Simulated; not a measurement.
# SrGa4Rh6, r2SCAN with spin-orbit coupling: a self-consistent calculation at fixed positions

Program: an electronic-structure code (development build), plane waves with its own PAW datasets. The cell is a known structure type with other elements put in, then strained and with its atoms displaced. It was generated, and needn't be a real material.

## Input

Lengths are in Å, energies in eV and positions fractional. Keys for the starting density, mixing and convergence are left out.

```yaml
crystal:
  lattice:
    - [7.204874, 0.041717, 0.05107]
    - [-3.566309, 6.21674, -0.047767]
    - [0.027064, -0.013605, 3.725158]
  atoms:
    - { symbol: Sr, position: [0.993338, 0.00452, 0.995345] }
    - { symbol: Ga, position: [0.806417, 0.187499, 0.491648] }
    - { symbol: Ga, position: [0.391664, 0.200095, 0.502943] }
    - { symbol: Ga, position: [0.810413, 0.616608, 0.500417] }
    - { symbol: Rh, position: [0.536719, 0.463061, 0.9813] }
    - { symbol: Rh, position: [0.923893, 0.470328, 0.994148] }
    - { symbol: Rh, position: [0.536663, 0.070665, 0.983488] }
    - { symbol: Ga, position: [0.336265, 0.676046, 0.002519] }
    - { symbol: Rh, position: [0.190348, 0.793444, 0.496396] }
    - { symbol: Rh, position: [0.591952, 0.795758, 0.515062] }
    - { symbol: Rh, position: [0.20787, 0.416431, 0.497799] }
kpoints:
  mp_grid: { grid: [3, 3, 5], shift: [0.0, 0.5, 0.0] }
magnetization:
  noncollinear: true
  spin_orbit: true
scf:
  occupations: { method: fermi_dirac }
hamiltonian:
  pseudopotentials: { kind: paw_fr }
  xc: r2scan
basis:
  ecutwfc: 500
```

## Result

- Free energy: -57157.8120 eV per cell, -5196.1647 eV per atom (its zero depends on the PAW datasets)
- Energy extrapolated to zero smearing: -57157.6890 eV per cell
- Valence electrons: 164
- k-points at the start of the run: 23
- Spin: spinor wavefunctions, with every site's spin moment under 0.01 μB

Electrons near each atom are the smooth valence density's integral over a sphere (radii in Å: Sr 1.40, Ga 1.40, Rh 1.40). The spheres may overlap, only waves up to 11 Å⁻¹ are summed, and the values aren't ionic charges.

| Atom | Electrons |
|---|---|
| Sr 1 | 8.23 |
| Ga 2 | 12.52 |
| Ga 3 | 12.53 |
| Ga 4 | 12.65 |
| Rh 5 | 16.47 |
| Rh 6 | 16.46 |
| Rh 7 | 16.48 |
| Ga 8 | 12.87 |
| Rh 9 | 16.49 |
| Rh 10 | 16.51 |
| Rh 11 | 16.47 |

Long-wave Fourier components of the smooth valence density, as its integral over the cell times exp(-iG·r), in electrons:

| h k l | d, Å | Re | Im |
|---|---|---|---|
| 1 0 0 | 6.270 | -18.0 | -1.74 |
| 0 1 0 | 6.237 | -18.5 | 4.84 |
| 1 -1 0 | 6.207 | -18.2 | 2.16 |
| 0 0 1 | 3.725 | -14.5 | 3.66 |
| 1 1 0 | 3.620 | -4.65 | 2.78 |
| 2 -1 0 | 3.602 | -5.58 | -1.34 |
| 1 -2 0 | 3.583 | -5.55 | 2.93 |
| 1 -1 1 | 3.217 | -8.18 | -5.26 |
| 1 0 1 | 3.215 | -10.2 | 2.96 |
| 0 1 -1 | 3.208 | -6.97 | -5.72 |
| 1 0 -1 | 3.190 | -7.54 | 9.28 |
| 0 1 1 | 3.188 | -7.23 | -6.10 |
| 1 -1 -1 | 3.171 | -9.27 | -6.70 |
| 2 0 0 | 3.135 | 1.62 | 5.99 |

This state isn't known to be the ground state.
